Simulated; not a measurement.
# Mg4O4H4F4, a composed functional: a self-consistent calculation at fixed positions

Program: an electronic-structure code (development build), plane waves with its own PAW datasets. The cell is strained, with displaced atoms. It was generated, and needn't be a real material.

## Input

Lengths are in Å, energies in eV and positions fractional. Keys for the starting density, mixing and convergence are left out.

```yaml
crystal:
  lattice:
    - [10.042767, 0.013457, 0.009349]
    - [0.004081, 3.060536, -0.005084]
    - [0.004316, -0.007738, 4.653452]
  atoms:
    - { symbol: Mg, position: [0.131461, 0.758258, 0.528265] }
    - { symbol: Mg, position: [0.364799, 0.25264, 0.00855] }
    - { symbol: Mg, position: [0.632333, 0.736365, 0.986526] }
    - { symbol: Mg, position: [0.875076, 0.263401, 0.48965] }
    - { symbol: O, position: [0.453586, 0.753107, 0.773433] }
    - { symbol: O, position: [0.052969, 0.238702, 0.287322] }
    - { symbol: O, position: [0.953116, 0.747216, 0.717182] }
    - { symbol: O, position: [0.548056, 0.259616, 0.217664] }
    - { symbol: H, position: [0.920434, 0.746133, 0.904385] }
    - { symbol: H, position: [0.5747, 0.254512, 0.406205] }
    - { symbol: H, position: [0.425443, 0.731739, 0.584613] }
    - { symbol: H, position: [0.081514, 0.249782, 0.076597] }
    - { symbol: F, position: [0.199119, 0.252583, 0.738273] }
    - { symbol: F, position: [0.299123, 0.719816, 0.246035] }
    - { symbol: F, position: [0.704174, 0.248506, 0.750256] }
    - { symbol: F, position: [0.790882, 0.741394, 0.249685] }
kpoints:
  mp_grid: { grid: [2, 6, 4], shift: [0.5, 0.5, 0.5] }
magnetization:
  spin_polarized: false
scf:
  occupations: { method: fermi_dirac }
  lower_state_search: "off"
hamiltonian:
  pseudopotentials: { kind: paw }
  xc: { exchange: { pbe: 0.34, slater: 0.66 }, correlation: lda }
basis:
  ecutwfc: 420
```

## Result

- Free energy: -13190.8460 eV per cell, -824.4279 eV per atom (its zero depends on the PAW datasets)
- Energy extrapolated to zero smearing: -13190.8460 eV per cell
- Valence electrons: 96
- k-points at the start of the run: 24
- Spin: not polarised

Electrons near each atom are the smooth valence density's integral over a sphere (radii in Å: Mg 1.40, O 0.95, H 0.66, F 0.96). The spheres may overlap, only waves up to 11 Å⁻¹ are summed, and the values aren't ionic charges.

| Atom | Electrons |
|---|---|
| Mg 1 | 9.98 |
| Mg 2 | 9.74 |
| Mg 3 | 9.83 |
| Mg 4 | 9.76 |
| O 5 | 5.95 |
| O 6 | 5.88 |
| O 7 | 5.98 |
| O 8 | 5.97 |
| H 9 | 1.15 |
| H 10 | 1.19 |
| H 11 | 1.17 |
| H 12 | 0.92 |
| F 13 | 6.78 |
| F 14 | 6.76 |
| F 15 | 6.75 |
| F 16 | 6.75 |

Long-wave Fourier components of the smooth valence density, as its integral over the cell times exp(-iG·r), in electrons:

| h k l | d, Å | Re | Im |
|---|---|---|---|
| 1 0 0 | 10.043 | 0.22 | -0.36 |
| 2 0 0 | 5.021 | -4.11 | -0.93 |
| 0 0 1 | 4.653 | -0.67 | 1.24 |
| 1 0 1 | 4.225 | -23.6 | 1.56 |
| 1 0 -1 | 4.219 | -24.4 | -0.50 |
| 2 0 1 | 3.416 | 2.39 | 0.68 |
| 2 0 -1 | 3.410 | -4.82 | -0.39 |
| 3 0 0 | 3.348 | 0.73 | -0.36 |
| 0 1 0 | 3.061 | -2.40 | -0.08 |
| 1 1 0 | 2.930 | 0.35 | -1.04 |
| 1 -1 0 | 2.925 | 1.58 | 0.17 |
| 3 0 1 | 2.720 | 19.9 | -1.20 |
| 3 0 -1 | 2.715 | 19.6 | 0.79 |
| 2 1 0 | 2.616 | 5.56 | -1.38 |

This state isn't known to be the ground state.
